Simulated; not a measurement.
# Ni2Si2Pr, PBE +U with spin-orbit coupling: a self-consistent calculation at fixed positions

Program: an electronic-structure code (development build), plane waves with its own PAW datasets. The cell is a known structure type with other elements put in, at an estimated volume. It was generated, and needn't be a real material.

## Input

Lengths are in Å, energies in eV and positions fractional. Keys for the starting density, mixing and convergence are left out.

```yaml
crystal:
  lattice:
    - [0.0, 4.123541, 0.0]
    - [4.123541, 0.0, 0.0]
    - [2.06177, 2.06177, -4.945766]
  atoms:
    - { symbol: Ni, position: [0.75, 0.25, 0.5] }
    - { symbol: Ni, position: [0.25, 0.75, 0.5] }
    - { symbol: Si, position: [0.372, 0.372, 0.256] }
    - { symbol: Si, position: [0.628, 0.628, 0.744] }
    - { symbol: Pr, position: [0.0, 0.0, 0.0] }
kpoints:
  mp_grid: { grid: [5, 5, 4], shift: [0.5, 0.5, 0.5] }
magnetization:
  noncollinear: true
  spin_orbit: true
scf:
  occupations: { method: fermi_dirac }
hamiltonian:
  pseudopotentials: { kind: paw_fr }
  xc: pbe
  hubbard:
    projectors: all-electron-ortho-atomic
    sites: [{ species: Ni, l: d, u_eff: 3.18 }]
basis:
  ecutwfc: 420
```

## Result

- Free energy: -19893.2571 eV per cell, -3978.6514 eV per atom (its zero depends on the PAW datasets)
- Energy extrapolated to zero smearing: -19893.0505 eV per cell
- Valence electrons: 57
- k-points at the start of the run: 30
- Spin: spinor wavefunctions, with every site's spin moment under 0.01 μB

Electrons near each atom are the smooth valence density's integral over a sphere (radii in Å: Ni 1.38, Si 1.40, Pr 1.40). The spheres may overlap, only waves up to 11 Å⁻¹ are summed, and the values aren't ionic charges.

| Atom | Electrons |
|---|---|
| Ni 1 | 17.83 |
| Ni 2 | 17.83 |
| Si 3 | 3.50 |
| Si 4 | 3.50 |
| Pr 5 | 10.43 |

Eigenvalues of the Hubbard occupation matrices (spin and orbital together):

- Ni 1 3d: 0.88 0.88 0.89 0.89 0.89 0.89 0.91 0.91 0.91 0.91
- Ni 2 3d: 0.88 0.88 0.89 0.89 0.89 0.89 0.91 0.91 0.91 0.91

Long-wave Fourier components of the smooth valence density, as its integral over the cell times exp(-iG·r), in electrons:

| h k l | d, Å | Re | Im |
|---|---|---|---|
| 0 0 1 | 4.946 | -23.3 | 0.00 |
| 0 1 0 | 3.806 | 4.88 | 0.00 |
| 0 1 1 | 3.806 | 4.88 | 0.00 |
| 1 0 0 | 3.806 | 4.88 | 0.00 |
| 1 0 1 | 3.806 | 4.88 | 0.00 |
| 1 1 1 | 2.916 | -19.8 | 0.00 |
| 1 -1 0 | 2.916 | -19.8 | 0.00 |
| 0 1 2 | 2.575 | 5.22 | 0.00 |
| 0 1 -1 | 2.575 | 5.22 | 0.00 |
| 1 0 2 | 2.575 | 5.22 | 0.00 |
| 1 0 -1 | 2.575 | 5.22 | 0.00 |
| 1 1 2 | 2.512 | 28.9 | 0.00 |
| 1 1 0 | 2.512 | 28.9 | 0.00 |
| 1 -1 1 | 2.512 | 28.9 | 0.00 |

A later search on this cell and these settings reached a lower state, so the state above isn't the ground state. An open f shell has many self-consistent states, and a run often ends in a higher one.
